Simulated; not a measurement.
# Mn2Cl7Tl3, revPBE with spin-orbit coupling: a self-consistent calculation at fixed positions

Program: an electronic-structure code (development build), plane waves with its own PAW datasets. The cell is a known structure type with other elements put in, at an estimated volume. It was generated, and needn't be a real material.

## Input

Lengths are in Å, energies in eV and positions fractional. Keys for the starting density, mixing and convergence are left out.

```yaml
crystal:
  lattice:
    - [0.0, 4.861511, 0.0]
    - [4.861511, 0.0, 0.0]
    - [2.430756, 2.430756, -12.48861]
  atoms:
    - { symbol: Mn, position: [0.4, 0.4, 0.2] }
    - { symbol: Mn, position: [0.6, 0.6, 0.8] }
    - { symbol: Cl, position: [0.6, 0.1, 0.8] }
    - { symbol: Cl, position: [0.1, 0.6, 0.8] }
    - { symbol: Cl, position: [0.4, 0.9, 0.2] }
    - { symbol: Cl, position: [0.9, 0.4, 0.2] }
    - { symbol: Cl, position: [0.295, 0.295, 0.41] }
    - { symbol: Cl, position: [0.705, 0.705, 0.59] }
    - { symbol: Cl, position: [0.5, 0.5, 0.0] }
    - { symbol: Tl, position: [0.0, 0.0, 0.0] }
    - { symbol: Tl, position: [0.18, 0.18, 0.64] }
    - { symbol: Tl, position: [0.82, 0.82, 0.36] }
kpoints:
  mp_grid: { grid: [4, 4, 2], shift: [0.5, 0.5, 0.5] }
magnetization:
  noncollinear: true
  spin_orbit: true
scf:
  occupations: { method: gaussian, width: 0.2806 }
hamiltonian:
  pseudopotentials: { kind: paw_fr }
  xc: revpbe
basis:
  ecutwfc: 420
```

## Result

- Free energy: -49858.1176 eV per cell, -4154.8431 eV per atom (its zero depends on the PAW datasets)
- Energy extrapolated to zero smearing: -49857.7418 eV per cell
- Valence electrons: 118
- k-points at the start of the run: 10
- Spin: spinor wavefunctions, with every site's spin moment under 0.01 μB

Electrons near each atom are the smooth valence density's integral over a sphere (radii in Å: Mn 1.40, Cl 1.28, Tl 1.40). The spheres may overlap, only waves up to 11 Å⁻¹ are summed, and the values aren't ionic charges.

| Atom | Electrons |
|---|---|
| Mn 1 | 14.17 |
| Mn 2 | 14.17 |
| Cl 3 | 6.26 |
| Cl 4 | 6.26 |
| Cl 5 | 6.26 |
| Cl 6 | 6.26 |
| Cl 7 | 6.18 |
| Cl 8 | 6.18 |
| Cl 9 | 6.23 |
| Tl 10 | 11.10 |
| Tl 11 | 11.14 |
| Tl 12 | 11.14 |

Long-wave Fourier components of the smooth valence density, as its integral over the cell times exp(-iG·r), in electrons:

| h k l | d, Å | Re | Im |
|---|---|---|---|
| 0 0 1 | 12.489 | 9.21 | 0.00 |
| 0 0 2 | 6.244 | -23.2 | 0.00 |
| 0 1 0 | 4.772 | -10.7 | 0.00 |
| 0 1 1 | 4.772 | -10.7 | 0.00 |
| 1 0 0 | 4.772 | -10.7 | 0.00 |
| 1 0 1 | 4.772 | -10.7 | 0.00 |
| 0 1 -1 | 4.198 | 1.44 | 0.00 |
| 1 0 -1 | 4.198 | 1.44 | 0.00 |
| 0 1 2 | 4.198 | 1.44 | 0.00 |
| 1 0 2 | 4.198 | 1.44 | 0.00 |
| 0 0 3 | 4.163 | -4.29 | 0.00 |
| 0 1 -2 | 3.484 | 30.5 | 0.00 |
| 1 0 -2 | 3.484 | 30.5 | 0.00 |
| 0 1 3 | 3.484 | 30.5 | 0.00 |

A later search on this cell and these settings reached a state 428 meV per atom lower, so the state above isn't the ground state.
